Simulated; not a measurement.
# BaAg2Sb2, r2SCAN: a self-consistent calculation at fixed positions

Program: an electronic-structure code (development build), plane waves with its own PAW datasets. The cell is a known structure type with other elements put in, then strained and with its atoms displaced. It was generated, and needn't be a real material.

## Input

Lengths are in Å, energies in eV and positions fractional. Keys for the starting density, mixing and convergence are left out.

```yaml
crystal:
  lattice:
    - [-0.069807, 4.953539, 0.007871]
    - [4.937824, -0.069807, 0.093709]
    - [2.323378, 2.432573, -5.647048]
  atoms:
    - { symbol: Ba, position: [0.980284, 0.970217, 0.048366] }
    - { symbol: Ag, position: [0.761777, 0.262135, 0.490329] }
    - { symbol: Ag, position: [0.217327, 0.710937, 0.520954] }
    - { symbol: Sb, position: [0.376805, 0.398052, 0.247609] }
    - { symbol: Sb, position: [0.69125, 0.626857, 0.688305] }
kpoints:
  mp_grid: { grid: [4, 4, 3], shift: [0.5, 0.0, 0.0] }
magnetization:
  spin_polarized: false
scf:
  occupations: { method: fermi_dirac }
  lower_state_search: "off"
hamiltonian:
  pseudopotentials: { kind: paw }
  xc: r2scan
basis:
  ecutwfc: 500
```

## Result

- Free energy: -34172.3073 eV per cell, -6834.4615 eV per atom (its zero depends on the PAW datasets)
- Energy extrapolated to zero smearing: -34172.2887 eV per cell
- Valence electrons: 78
- k-points at the start of the run: 24
- Spin: not polarised

Electrons near each atom are the smooth valence density's integral over a sphere (radii in Å: Ba 1.40, Ag 1.40, Sb 1.40). The spheres may overlap, only waves up to 11 Å⁻¹ are summed, and the values aren't ionic charges.

| Atom | Electrons |
|---|---|
| Ba 1 | 7.33 |
| Ag 2 | 18.19 |
| Ag 3 | 18.26 |
| Sb 4 | 13.16 |
| Sb 5 | 13.32 |

Long-wave Fourier components of the smooth valence density, as its integral over the cell times exp(-iG·r), in electrons:

| h k l | d, Å | Re | Im |
|---|---|---|---|
| 0 0 1 | 5.695 | -31.3 | -1.89 |
| 0 1 0 | 4.592 | -16.8 | 2.06 |
| 1 0 0 | 4.548 | -2.34 | 3.75 |
| 1 0 1 | 4.535 | -12.3 | -0.90 |
| 0 1 1 | 4.465 | -3.91 | -2.01 |
| 1 -1 0 | 3.546 | -4.47 | -2.39 |
| 1 1 1 | 3.447 | -3.10 | -4.88 |
| 0 1 -1 | 3.066 | 23.2 | -1.47 |
| 1 -1 1 | 3.044 | 30.1 | -2.50 |
| 1 0 -1 | 3.019 | 12.3 | -5.87 |
| 1 0 2 | 3.007 | 16.0 | 1.19 |
| 1 1 0 | 2.988 | 24.7 | 5.33 |
| 1 -1 -1 | 2.977 | 21.0 | 3.82 |
| 0 1 2 | 2.954 | 19.5 | 3.96 |

This state isn't known to be the ground state.
